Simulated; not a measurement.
# Pb2Ag2Br2In2, r2SCAN with spin-orbit coupling: a self-consistent calculation at fixed positions

Program: an electronic-structure code (development build), plane waves with its own PAW datasets. The cell is a known structure type with other elements put in, at an estimated volume. It was generated, and needn't be a real material.

## Input

Lengths are in Å, energies in eV and positions fractional. Keys for the starting density, mixing and convergence are left out.

```yaml
crystal:
  lattice:
    - [4.233755, 0.0, 0.0]
    - [0.0, 4.233755, 0.0]
    - [0.0, 0.0, 11.772839]
  atoms:
    - { symbol: Pb, position: [0.25, 0.25, 0.8912] }
    - { symbol: Pb, position: [0.75, 0.75, 0.1088] }
    - { symbol: Ag, position: [0.25, 0.25, 0.3447] }
    - { symbol: Ag, position: [0.75, 0.75, 0.6553] }
    - { symbol: Br, position: [0.25, 0.25, 0.596] }
    - { symbol: Br, position: [0.75, 0.75, 0.404] }
    - { symbol: In, position: [0.75, 0.25, 0.0] }
    - { symbol: In, position: [0.25, 0.75, 0.0] }
kpoints:
  mp_grid: { grid: [4, 4, 2], shift: [0.5, 0.5, 0.0] }
magnetization:
  noncollinear: true
  spin_orbit: true
scf:
  occupations: { method: gaussian, width: 0.2906 }
hamiltonian:
  pseudopotentials: { kind: paw_fr }
  xc: r2scan
basis:
  ecutwfc: 500
```

## Result

- Free energy: -55742.3229 eV per cell, -6967.7904 eV per atom (its zero depends on the PAW datasets)
- Energy extrapolated to zero smearing: -55742.3106 eV per cell
- Valence electrons: 106
- k-points at the start of the run: 6
- Spin: spinor wavefunctions, with every site's spin moment under 0.01 μB

Electrons near each atom are the smooth valence density's integral over a sphere (radii in Å: Pb 1.40, Ag 1.40, Br 1.40, In 1.40). The spheres may overlap, only waves up to 11 Å⁻¹ are summed, and the values aren't ionic charges.

| Atom | Electrons |
|---|---|
| Pb 1 | 12.72 |
| Pb 2 | 12.72 |
| Ag 3 | 17.74 |
| Ag 4 | 17.74 |
| Br 5 | 6.03 |
| Br 6 | 6.03 |
| In 7 | 12.21 |
| In 8 | 12.21 |

Long-wave Fourier components of the smooth valence density, as its integral over the cell times exp(-iG·r), in electrons:

| h k l | d, Å | Re | Im |
|---|---|---|---|
| 0 0 1 | 11.773 | 13.9 | 0.00 |
| 0 0 2 | 5.886 | 18.1 | 0.00 |
| 0 1 1 | 3.984 | -7.54 | 0.00 |
| 0 1 -1 | 3.984 | 7.54 | 0.00 |
| 1 0 1 | 3.984 | -7.54 | 0.00 |
| 1 0 -1 | 3.984 | 7.54 | 0.00 |
| 0 0 3 | 3.924 | 40.4 | 0.00 |
| 0 1 2 | 3.437 | 35.7 | 0.00 |
| 0 1 -2 | 3.437 | -35.7 | 0.00 |
| 1 0 2 | 3.437 | 35.7 | 0.00 |
| 1 0 -2 | 3.437 | -35.7 | 0.00 |
| 1 1 0 | 2.994 | -30.9 | 0.00 |
| 1 -1 0 | 2.994 | 30.9 | 0.00 |
| 0 0 4 | 2.943 | -20.9 | 0.00 |

This state isn't known to be the ground state.
